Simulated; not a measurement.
# Ga4Cl8H4, r2SCAN: a self-consistent calculation at fixed positions

Program: an electronic-structure code (development build), plane waves with its own PAW datasets. The cell is disordered. It was generated, and needn't be a real material.

## Input

Lengths are in Å, energies in eV and positions fractional. Keys for the starting density, mixing and convergence are left out.

```yaml
crystal:
  lattice:
    - [8.030265, 0.858656, 0.299047]
    - [0.735419, 6.663995, 0.108988]
    - [-1.209516, -0.70102, 7.676925]
  atoms:
    - { symbol: Ga, position: [0.622116, 0.723131, 0.446696] }
    - { symbol: Ga, position: [0.686127, 0.769416, 0.944206] }
    - { symbol: Ga, position: [0.963031, 0.308823, 0.038994] }
    - { symbol: Ga, position: [0.279313, 0.738601, 0.662358] }
    - { symbol: Cl, position: [0.409576, 0.190232, 0.385824] }
    - { symbol: Cl, position: [0.283739, 0.199915, 0.811528] }
    - { symbol: Cl, position: [0.894045, 0.98597, 0.709887] }
    - { symbol: Cl, position: [0.568521, 0.30296, 0.077461] }
    - { symbol: Cl, position: [0.982955, 0.792183, 0.333832] }
    - { symbol: Cl, position: [0.967252, 0.519002, 0.685808] }
    - { symbol: Cl, position: [0.826883, 0.250307, 0.397549] }
    - { symbol: Cl, position: [0.610773, 0.371179, 0.703211] }
    - { symbol: H, position: [0.274545, 0.567306, 0.340003] }
    - { symbol: H, position: [0.111641, 0.399532, 0.353165] }
    - { symbol: H, position: [0.675422, 0.990844, 0.243159] }
    - { symbol: H, position: [0.311458, 0.544469, 0.95264] }
kpoints:
  mp_grid: { grid: [3, 3, 3], shift: [0.5, 0.0, 0.0] }
magnetization:
  spin_polarized: false
scf:
  occupations: { method: fermi_dirac, width: 0.0349 }
  lower_state_search: "off"
hamiltonian:
  pseudopotentials: { kind: paw }
  xc: r2scan
basis:
  ecutwfc: 500
```

## Result

- Free energy: -23884.5149 eV per cell, -1492.7822 eV per atom (its zero depends on the PAW datasets)
- Energy extrapolated to zero smearing: -23884.4902 eV per cell
- Valence electrons: 112
- k-points at the start of the run: 14
- Spin: not polarised

Electrons near each atom are the smooth valence density's integral over a sphere (radii in Å: Ga 1.40, Cl 1.28, H 0.66). The spheres may overlap, only waves up to 11 Å⁻¹ are summed, and the values aren't ionic charges.

| Atom | Electrons |
|---|---|
| Ga 1 | 11.36 |
| Ga 2 | 11.34 |
| Ga 3 | 11.35 |
| Ga 4 | 11.34 |
| Cl 5 | 5.99 |
| Cl 6 | 6.02 |
| Cl 7 | 6.04 |
| Cl 8 | 5.98 |
| Cl 9 | 6.01 |
| Cl 10 | 6.03 |
| Cl 11 | 5.98 |
| Cl 12 | 6.04 |
| H 13 | 0.40 |
| H 14 | 0.35 |
| H 15 | 0.39 |
| H 16 | 0.39 |

Long-wave Fourier components of the smooth valence density, as its integral over the cell times exp(-iG·r), in electrons:

| h k l | d, Å | Re | Im |
|---|---|---|---|
| 1 0 0 | 7.844 | -0.86 | 17.4 |
| 0 0 1 | 7.723 | -5.87 | 13.0 |
| 0 1 0 | 6.534 | -7.47 | 3.09 |
| 1 0 -1 | 5.836 | -2.71 | 6.23 |
| 1 1 0 | 5.623 | -3.99 | -8.55 |
| 1 0 1 | 5.222 | 14.6 | 6.05 |
| 0 1 -1 | 5.157 | 7.27 | -13.5 |
| 1 1 -1 | 4.870 | -11.9 | -9.96 |
| 0 1 1 | 4.836 | -10.4 | -17.4 |
| 1 -1 0 | 4.578 | 3.07 | 6.22 |
| 1 1 1 | 4.279 | -9.00 | 0.80 |
| 1 -1 -1 | 3.971 | 4.47 | 7.50 |
| 2 0 0 | 3.922 | 0.49 | -0.35 |
| 1 -1 1 | 3.905 | 3.27 | 4.44 |

This state isn't known to be the ground state.
